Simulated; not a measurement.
# LaBi2O4I, a composed functional: a self-consistent calculation at fixed positions

Program: an electronic-structure code (development build), plane waves with its own PAW datasets. The cell is strained, with displaced atoms. It was generated, and needn't be a real material.

## Input

Lengths are in Å, energies in eV and positions fractional. Keys for the starting density, mixing and convergence are left out.

```yaml
crystal:
  lattice:
    - [3.906707, -0.082954, 0.103692]
    - [-0.082954, 4.031951, 0.036537]
    - [0.250249, 0.088178, 9.445456]
  atoms:
    - { symbol: La, position: [0.010815, 0.021078, 0.994486] }
    - { symbol: Bi, position: [0.571899, 0.460543, 0.742885] }
    - { symbol: Bi, position: [0.539643, 0.533908, 0.273749] }
    - { symbol: O, position: [0.466449, 0.964954, 0.865823] }
    - { symbol: O, position: [0.936499, 0.464786, 0.888223] }
    - { symbol: O, position: [0.577595, 0.979874, 0.172824] }
    - { symbol: O, position: [0.020749, 0.46164, 0.138046] }
    - { symbol: I, position: [0.945623, 0.92615, 0.486614] }
kpoints:
  mp_grid: { grid: [3, 3, 1], shift: [0, 0, 0] }
magnetization:
  spin_polarized: false
scf:
  occupations: { method: fermi_dirac, width: 0.0693 }
hamiltonian:
  pseudopotentials: { kind: paw }
  xc:
    exchange: hjs_pbesol
    correlation: pbesol
    exx: { coeff: 0.199, omega: 0.183 }
basis:
  ecutwfc: 420
```

## Result

The hybrid ran on the mesh above. Its free energy and density were then corrected to a 5×5×2 mesh, by adding the change that a PBEsol run showed between the two meshes.

- Free energy: -40441.3541 eV per cell, -5055.1693 eV per atom (its zero depends on the PAW datasets)
- Valence electrons: 82
- k-points at the start of the run: 5
- Spin: not polarised

Electrons near each atom are the smooth valence density's integral over a sphere (radii in Å: La 1.40, Bi 1.40, O 0.95, I 1.40). The spheres may overlap, only waves up to 11 Å⁻¹ are summed, and the values aren't ionic charges.

| Atom | Electrons |
|---|---|
| La 1 | 8.64 |
| Bi 2 | 12.73 |
| Bi 3 | 12.80 |
| O 4 | 5.73 |
| O 5 | 5.80 |
| O 6 | 5.74 |
| O 7 | 5.68 |
| I 8 | 15.15 |

Long-wave Fourier components of the smooth valence density, as the integral over the cell of the density times exp(-iG·r), in electrons:

| h k l | d, Å | Re | Im |
|---|---|---|---|
| 0 0 1 | 9.434 | 6.11 | -2.47 |
| 0 0 2 | 4.717 | -4.90 | 5.86 |
| 0 1 0 | 4.029 | -2.10 | 3.87 |
| 1 0 0 | 3.900 | -0.64 | 13.0 |
| 0 1 1 | 3.732 | -0.23 | -7.69 |
| 0 1 -1 | 3.678 | -8.67 | -5.85 |
| 1 0 1 | 3.674 | -2.62 | -4.10 |
| 1 0 -1 | 3.538 | -2.02 | -2.54 |
| 0 0 3 | 3.145 | -16.0 | 1.97 |
| 0 1 2 | 3.094 | 23.7 | 4.88 |
| 1 0 2 | 3.088 | 31.0 | -4.09 |
| 0 1 -2 | 3.034 | 27.0 | 3.09 |
| 1 0 -2 | 2.930 | 30.2 | -1.54 |
| 1 -1 0 | 2.864 | 10.1 | -2.60 |

This state isn't known to be the ground state.
